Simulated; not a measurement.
# Lu2F2Te, a composed functional: a self-consistent calculation at fixed positions

Program: an electronic-structure code (development build), plane waves with its own PAW datasets. The cell is a known structure type with other elements put in, at an estimated volume. It was generated, and needn't be a real material.

## Input

Lengths are in Å, energies in eV and positions fractional. Keys for the starting density, mixing and convergence are left out.

```yaml
crystal:
  lattice:
    - [0.0, 4.002814, 0.0]
    - [4.002814, 0.0, 0.0]
    - [2.001407, 2.001407, -6.344384]
  atoms:
    - { symbol: Lu, position: [0.34094, 0.34094, 0.31812] }
    - { symbol: Lu, position: [0.65906, 0.65906, 0.68188] }
    - { symbol: F, position: [0.25, 0.75, 0.5] }
    - { symbol: F, position: [0.75, 0.25, 0.5] }
    - { symbol: Te, position: [0.0, 0.0, 0.0] }
kpoints:
  mp_grid: { grid: [5, 5, 3], shift: [0.5, 0.5, 0.5] }
magnetization:
  spin_polarized: false
scf:
  occupations: { method: fermi_dirac, width: 0.1208 }
  lower_state_search: "off"
hamiltonian:
  pseudopotentials: { kind: paw }
  xc: { exchange: pbe, correlation: pbe }
basis:
  ecutwfc: 420
```

## Result

- Free energy: -38066.1925 eV per cell, -7613.2385 eV per atom (its zero depends on the PAW datasets)
- Energy extrapolated to zero smearing: -38066.1114 eV per cell
- Valence electrons: 80
- k-points at the start of the run: 24
- Spin: not polarised

Electrons near each atom are the smooth valence density's integral over a sphere (radii in Å: Lu 1.40, F 0.96, Te 1.40). The spheres may overlap, only waves up to 11 Å⁻¹ are summed, and the values aren't ionic charges.

| Atom | Electrons |
|---|---|
| Lu 1 | 22.79 |
| Lu 2 | 22.79 |
| F 3 | 6.76 |
| F 4 | 6.76 |
| Te 5 | 14.06 |

Long-wave Fourier components of the smooth valence density, as its integral over the cell times exp(-iG·r), in electrons:

| h k l | d, Å | Re | Im |
|---|---|---|---|
| 0 0 1 | 6.344 | -17.6 | 0.00 |
| 0 1 0 | 3.817 | -9.63 | 0.00 |
| 0 1 1 | 3.817 | -9.63 | 0.00 |
| 1 0 0 | 3.817 | -9.63 | 0.00 |
| 1 0 1 | 3.817 | -9.63 | 0.00 |
| 0 0 2 | 3.172 | -2.12 | 0.00 |
| 0 1 2 | 2.907 | 42.3 | 0.00 |
| 0 1 -1 | 2.907 | 42.3 | 0.00 |
| 1 0 2 | 2.907 | 42.3 | 0.00 |
| 1 0 -1 | 2.907 | 42.3 | 0.00 |
| 1 1 1 | 2.830 | 31.6 | 0.00 |
| 1 -1 0 | 2.830 | 31.6 | 0.00 |
| 1 1 0 | 2.585 | 5.03 | 0.00 |
| 1 1 2 | 2.585 | 5.03 | 0.00 |

This state isn't known to be the ground state.
